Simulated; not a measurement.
# I2P2H8, a composed functional: a self-consistent calculation at fixed positions

Program: an electronic-structure code (development build), plane waves with its own PAW datasets. The cell is a known structure type with other elements put in, at an estimated volume. It was generated, and needn't be a real material.

## Input

Lengths are in Å, energies in eV and positions fractional. Keys for the starting density, mixing and convergence are left out.

```yaml
crystal:
  lattice:
    - [5.812333, 0.0, 0.0]
    - [0.0, 5.812333, 0.0]
    - [0.0, 0.0, 4.068633]
  atoms:
    - { symbol: I, position: [0.0, 0.5, 0.524] }
    - { symbol: I, position: [0.5, 0.0, 0.476] }
    - { symbol: P, position: [0.0, 0.0, 0.0] }
    - { symbol: P, position: [0.5, 0.5, 0.0] }
    - { symbol: H, position: [0.0, 0.149, 0.149] }
    - { symbol: H, position: [0.351, 0.5, 0.149] }
    - { symbol: H, position: [0.0, 0.851, 0.149] }
    - { symbol: H, position: [0.649, 0.5, 0.149] }
    - { symbol: H, position: [0.5, 0.351, 0.851] }
    - { symbol: H, position: [0.851, 0.0, 0.851] }
    - { symbol: H, position: [0.5, 0.649, 0.851] }
    - { symbol: H, position: [0.149, 0.0, 0.851] }
kpoints:
  mp_grid: { grid: [3, 3, 5], shift: [0.0, 0.0, 0.5] }
magnetization:
  spin_polarized: false
scf:
  occupations: { method: cold, width: 0.0159 }
  lower_state_search: "off"
hamiltonian:
  pseudopotentials: { kind: paw }
  xc: { exchange: slater, correlation: pbe }
basis:
  ecutwfc: 420
```

## Result

- Free energy: -16110.5687 eV per cell, -1342.5474 eV per atom (its zero depends on the PAW datasets)
- Energy extrapolated to zero smearing: -16110.5687 eV per cell
- Valence electrons: 52
- k-points at the start of the run: 9
- Spin: not polarised

Electrons near each atom are the smooth valence density's integral over a sphere (radii in Å: I 1.40, P 1.39, H 0.66). The spheres may overlap, only waves up to 11 Å⁻¹ are summed, and the values aren't ionic charges.

| Atom | Electrons |
|---|---|
| I 1 | 15.12 |
| I 2 | 15.12 |
| P 3 | 6.65 |
| P 4 | 6.65 |
| H 5 | 1.06 |
| H 6 | 1.06 |
| H 7 | 1.06 |
| H 8 | 1.06 |
| H 9 | 1.06 |
| H 10 | 1.06 |
| H 11 | 1.06 |
| H 12 | 1.06 |

Long-wave Fourier components of the smooth valence density, as its integral over the cell times exp(-iG·r), in electrons:

| h k l | d, Å | Re | Im |
|---|---|---|---|
| 1 1 0 | 4.110 | -15.9 | 0.00 |
| 1 -1 0 | 4.110 | -15.9 | 0.00 |
| 0 0 1 | 4.069 | -15.6 | 0.00 |
| 0 1 1 | 3.333 | 0.00 | -2.40 |
| 0 1 -1 | 3.333 | 0.00 | 2.40 |
| 1 0 1 | 3.333 | 0.00 | 2.40 |
| 1 0 -1 | 3.333 | 0.00 | -2.40 |
| 0 2 0 | 2.906 | 25.0 | 0.00 |
| 2 0 0 | 2.906 | 25.0 | 0.00 |
| 1 1 1 | 2.892 | 24.6 | 0.00 |
| 1 1 -1 | 2.892 | 24.6 | 0.00 |
| 1 -1 1 | 2.892 | 24.6 | 0.00 |
| 1 -1 -1 | 2.892 | 24.6 | 0.00 |
| 0 2 1 | 2.365 | -12.6 | 0.00 |

This state isn't known to be the ground state.
